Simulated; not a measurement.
# YS2, r2SCAN: a self-consistent calculation at fixed positions

Program: an electronic-structure code (development build), plane waves with its own PAW datasets. The cell is a known structure type with other elements put in, at an estimated volume. It was generated, and needn't be a real material.

## Input

Lengths are in Å, energies in eV and positions fractional. Keys for the starting density, mixing and convergence are left out.

```yaml
crystal:
  lattice:
    - [0.0, 3.090619, 3.090619]
    - [3.090619, 0.0, 3.090619]
    - [3.090619, 3.090619, 0.0]
  atoms:
    - { symbol: "Y", position: [0.0, 0.0, 0.0] }
    - { symbol: S, position: [0.25, 0.25, 0.25] }
    - { symbol: S, position: [0.75, 0.75, 0.75] }
kpoints:
  mp_grid: { grid: [5, 5, 5], shift: [0.0, 0.0, 0.0] }
magnetization:
  spin_polarized: false
scf:
  occupations: { method: fermi_dirac }
  lower_state_search: "off"
hamiltonian:
  pseudopotentials: { kind: paw }
  xc: r2scan
basis:
  ecutwfc: 500
```

## Result

- Free energy: -5675.8296 eV per cell, -1891.9432 eV per atom (its zero depends on the PAW datasets)
- Energy extrapolated to zero smearing: -5675.8068 eV per cell
- Valence electrons: 23
- k-points at the start of the run: 10
- Spin: not polarised

Electrons near each atom are the smooth valence density's integral over a sphere (radii in Å: Y 1.40, S 1.32). The spheres may overlap, only waves up to 11 Å⁻¹ are summed, and the values aren't ionic charges.

| Atom | Electrons |
|---|---|
| Y 1 | 9.04 |
| S 2 | 5.45 |
| S 3 | 5.45 |

Long-wave Fourier components of the smooth valence density, as its integral over the cell times exp(-iG·r), in electrons:

| h k l | d, Å | Re | Im |
|---|---|---|---|
| 1 1 1 | 3.569 | 6.27 | 0.00 |
| 0 0 1 | 3.569 | 6.27 | 0.00 |
| 0 1 0 | 3.569 | 6.27 | 0.00 |
| 1 0 0 | 3.569 | 6.27 | 0.00 |
| 0 1 1 | 3.091 | -0.20 | 0.00 |
| 1 0 1 | 3.091 | -0.20 | 0.00 |
| 1 1 0 | 3.091 | -0.20 | 0.00 |
| 1 1 2 | 2.185 | 5.75 | 0.00 |
| 1 2 1 | 2.185 | 5.75 | 0.00 |
| 1 -1 0 | 2.185 | 5.75 | 0.00 |
| 2 1 1 | 2.185 | 5.75 | 0.00 |
| 0 1 -1 | 2.185 | 5.75 | 0.00 |
| 1 0 -1 | 2.185 | 5.75 | 0.00 |
| 0 1 2 | 1.864 | 2.38 | 0.00 |

This state isn't known to be the ground state.
